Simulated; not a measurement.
# TeTb, HSE06: a self-consistent calculation at fixed positions

Program: an electronic-structure code (development build), plane waves with its own PAW datasets. The cell is a known structure type with other elements put in, at an estimated volume. It was generated, and needn't be a real material.

## Input

Lengths are in Å, energies in eV and positions fractional. Keys for the starting density, mixing and convergence are left out.

```yaml
crystal:
  lattice:
    - [0.0, 3.25693435, 3.25693435]
    - [3.25693435, 0.0, 3.25693435]
    - [3.25693435, 3.25693435, 0.0]
  atoms:
    - { symbol: Te, position: [0.25, 0.25, 0.25] }
    - { symbol: Tb, position: [0.0, 0.0, 0.0], spin: 6.0 }
kpoints:
  mp_grid: { grid: [5, 5, 5], shift: [0, 0, 0] }
magnetization:
  spin_polarized: true
scf:
  occupations: { method: cold, width: 0.1029 }
hamiltonian:
  pseudopotentials: { kind: paw }
  xc: hse06
basis:
  ecutwfc: 420
```

## Result

- Free energy: -16931.5561 eV per cell, -8465.7781 eV per atom (its zero depends on the PAW datasets)
- Energy extrapolated to zero smearing: -16931.5555 eV per cell
- Valence electrons: 35
- k-points at the start of the run: 10
- Spin: collinear
- Total spin moment of the cell: about 6.5 μB

Electrons near each atom are the smooth valence density's integral over a sphere (radii in Å: Te 1.40, Tb 1.40). The spheres may overlap, only waves up to 11 Å⁻¹ are summed, and the values aren't ionic charges. The spin moments are the program's own, from other spheres that don't overlap.

| Atom | Electrons | Spin moment, μB |
|---|---|---|
| Te 1 | 14.46 | -0.03 |
| Tb 2 | 16.79 | 6.18 |

Long-wave Fourier components of the smooth valence density, as its integral over the cell times exp(-iG·r), in electrons:

| h k l | d, Å | Re | Im |
|---|---|---|---|
| 0 1 0 | 3.761 | 13.3 | -11.2 |
| 1 0 0 | 3.761 | 13.3 | -11.2 |
| 0 0 1 | 3.761 | 13.3 | -11.2 |
| 1 1 1 | 3.761 | 13.3 | 11.2 |
| 0 1 1 | 3.257 | 2.01 | 0.00 |
| 1 0 1 | 3.257 | 2.02 | 0.00 |
| 1 1 0 | 3.257 | 2.01 | 0.00 |
| 1 -1 0 | 2.303 | 16.2 | 0.00 |
| 0 1 -1 | 2.303 | 16.2 | 0.00 |
| 1 0 -1 | 2.303 | 16.2 | 0.00 |
| 1 1 2 | 2.303 | 16.2 | 0.00 |
| 1 2 1 | 2.303 | 16.2 | 0.00 |
| 2 1 1 | 2.303 | 16.2 | 0.00 |
| 0 2 1 | 1.964 | 7.39 | 5.75 |

This state isn't known to be the ground state. A hybrid can settle in a wrong state on a partly filled d or f shell, so these values are doubtful.
